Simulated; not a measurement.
# NC2SSeAsBrH, r2SCAN: a self-consistent calculation at fixed positions

Program: an electronic-structure code (development build), plane waves with its own PAW datasets. The system is an isolated atom, molecule or cluster in a periodic box.

## Input

Lengths are in Å, energies in eV and positions fractional. Keys for the starting density, mixing and convergence are left out.

```yaml
crystal:
  lattice:
    - [13.824221, 0.0, 0.0]
    - [0.0, 14.288266, 0.0]
    - [0.0, 0.0, 12.623347]
  atoms:
    - { symbol: "N", position: [0.647179139, 0.34445731, 0.5398242], spin: -1.0 }
    - { symbol: C, position: [0.572988706, 0.388870185, 0.51947745] }
    - { symbol: S, position: [0.514506493, 0.377695812, 0.387531562], spin: 1.0 }
    - { symbol: Se, position: [0.513335236, 0.465207503, 0.612468438] }
    - { symbol: C, position: [0.534187526, 0.588634566, 0.543416716] }
    - { symbol: As, position: [0.441119629, 0.65554269, 0.506154459] }
    - { symbol: Br, position: [0.660478649, 0.630952771, 0.521518959] }
    - { symbol: H, position: [0.339521351, 0.624572233, 0.518771406] }
kpoints:
  mp_grid: { grid: [1, 1, 1], shift: [0.0, 0.0, 0.0] }
magnetization:
  spin_polarized: true
scf:
  occupations: { method: fermi_dirac }
hamiltonian:
  pseudopotentials: { kind: paw }
  xc: r2scan
basis:
  ecutwfc: 500
```

## Result

- Free energy: -14937.6301 eV per cell, -1867.2038 eV per atom (its zero depends on the PAW datasets)
- Energy extrapolated to zero smearing: -14937.6259 eV per cell
- Valence electrons: 58
- k-points at the start of the run: 1
- Spin: collinear
- Total spin moment of the cell: about 0.0 μB

Electrons near each atom are the smooth valence density's integral over a sphere (radii in Å: N 1.02, C 1.06, S 1.32, Se 1.40, As 1.40, Br 1.40, H 0.66). The spheres may overlap, only waves up to 11 Å⁻¹ are summed, and the values aren't ionic charges. The spin moments are the program's own, from other spheres that don't overlap.

| Atom | Electrons | Spin moment, μB |
|---|---|---|
| N 1 | 5.02 | -0.31 |
| C 2 | 4.77 | 0.04 |
| S 3 | 5.15 | 0.24 |
| Se 4 | 15.38 | 0.00 |
| C 5 | 4.10 | 0.01 |
| As 6 | 14.72 | 0.00 |
| Br 7 | 6.22 | 0.00 |
| H 8 | 0.71 | 0.00 |

Long-wave Fourier components of the smooth valence density, as the integral over the cell of the density times exp(-iG·r), in electrons:

| h k l | d, Å | Re | Im |
|---|---|---|---|
| 0 1 0 | 14.288 | -41.8 | 5.68 |
| 1 0 0 | 13.824 | -49.3 | 8.00 |
| 0 0 1 | 12.623 | -50.6 | 10.6 |
| 1 1 0 | 9.935 | 41.7 | -10.2 |
| 1 -1 0 | 9.935 | 30.9 | -1.85 |
| 0 1 1 | 9.460 | 35.0 | -17.1 |
| 0 1 -1 | 9.460 | 36.4 | 2.69 |
| 1 0 1 | 9.322 | 40.1 | -16.3 |
| 1 0 -1 | 9.322 | 44.8 | 2.40 |
| 1 1 1 | 7.807 | -33.3 | 20.5 |
| 1 1 -1 | 7.807 | -38.2 | 1.42 |
| 1 -1 1 | 7.807 | -24.5 | 8.06 |
| 1 -1 -1 | 7.807 | -26.5 | -9.05 |
| 0 2 0 | 7.144 | 8.30 | -3.48 |

This state isn't known to be the ground state.
